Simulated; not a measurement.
# Ce6Ga8Cl2, PBE: a self-consistent calculation at fixed positions

Program: an electronic-structure code (development build), plane waves with its own PAW datasets. The cell is disordered. It was generated, and needn't be a real material.

## Input

Lengths are in Å, energies in eV and positions fractional. Keys for the starting density, mixing and convergence are left out.

```yaml
crystal:
  lattice:
    - [6.549043, -2.093041, -1.079695]
    - [-0.467134, 7.743546, -1.269535]
    - [0.329919, 0.204373, 7.783606]
  atoms:
    - { symbol: Ce, position: [0.079493, 0.260824, 0.91229] }
    - { symbol: Ce, position: [0.486908, 0.273992, 0.233183] }
    - { symbol: Ce, position: [0.056008, 0.023926, 0.39249] }
    - { symbol: Ce, position: [0.788049, 0.506881, 0.755272] }
    - { symbol: Ce, position: [0.634032, 0.925917, 0.979288] }
    - { symbol: Ce, position: [0.22933, 0.709961, 0.581176] }
    - { symbol: Ga, position: [0.867106, 0.885561, 0.689366] }
    - { symbol: Ga, position: [0.276017, 0.577741, 0.213546] }
    - { symbol: Ga, position: [0.199921, 0.92768, 0.91779] }
    - { symbol: Ga, position: [0.330383, 0.373993, 0.630426] }
    - { symbol: Ga, position: [0.905702, 0.338074, 0.436649] }
    - { symbol: Ga, position: [0.463393, 0.196291, 0.843298] }
    - { symbol: Ga, position: [0.637224, 0.066469, 0.627926] }
    - { symbol: Ga, position: [0.584483, 0.861037, 0.340497] }
    - { symbol: Cl, position: [0.948286, 0.767355, 0.073554] }
    - { symbol: Cl, position: [0.56462, 0.607425, 0.478333] }
kpoints:
  mp_grid: { grid: [3, 3, 3], shift: [0.0, 0.0, 0.0] }
magnetization:
  spin_polarized: false
scf:
  occupations: { method: fermi_dirac }
  lower_state_search: "off"
hamiltonian:
  pseudopotentials: { kind: paw }
  xc: pbe
basis:
  ecutwfc: 420
```

## Result

- Free energy: -71879.7095 eV per cell, -4492.4818 eV per atom (its zero depends on the PAW datasets)
- Energy extrapolated to zero smearing: -71878.9859 eV per cell
- Valence electrons: 190
- k-points at the start of the run: 14
- Spin: not polarised

Electrons near each atom are the smooth valence density's integral over a sphere (radii in Å: Ce 1.40, Ga 1.40, Cl 1.28). The spheres may overlap, only waves up to 11 Å⁻¹ are summed, and the values aren't ionic charges.

| Atom | Electrons |
|---|---|
| Ce 1 | 9.41 |
| Ce 2 | 9.36 |
| Ce 3 | 9.40 |
| Ce 4 | 9.43 |
| Ce 5 | 9.41 |
| Ce 6 | 9.42 |
| Ga 7 | 12.27 |
| Ga 8 | 11.96 |
| Ga 9 | 12.21 |
| Ga 10 | 12.12 |
| Ga 11 | 11.96 |
| Ga 12 | 12.27 |
| Ga 13 | 12.19 |
| Ga 14 | 12.21 |
| Cl 15 | 6.32 |
| Cl 16 | 6.40 |

Long-wave Fourier components of the smooth valence density, as its integral over the cell times exp(-iG·r), in electrons:

| h k l | d, Å | Re | Im |
|---|---|---|---|
| 0 0 1 | 7.593 | -16.2 | 20.0 |
| 0 1 0 | 7.293 | 17.3 | -3.78 |
| 1 0 0 | 6.470 | -10.5 | -3.10 |
| 1 -1 0 | 5.992 | 2.83 | 8.63 |
| 0 1 -1 | 5.844 | 1.77 | -10.6 |
| 1 0 -1 | 5.430 | 8.69 | -16.9 |
| 0 1 1 | 4.822 | 22.5 | 12.6 |
| 1 -1 -1 | 4.727 | -19.1 | -27.5 |
| 1 -1 1 | 4.681 | 22.7 | -15.9 |
| 1 0 1 | 4.538 | -5.00 | -9.59 |
| 1 1 0 | 4.169 | -5.28 | 23.2 |
| 1 1 -1 | 4.059 | 3.53 | 9.60 |
| 0 0 2 | 3.797 | -5.41 | 7.50 |
| 1 -2 0 | 3.795 | 12.5 | -5.72 |

This state isn't known to be the ground state.
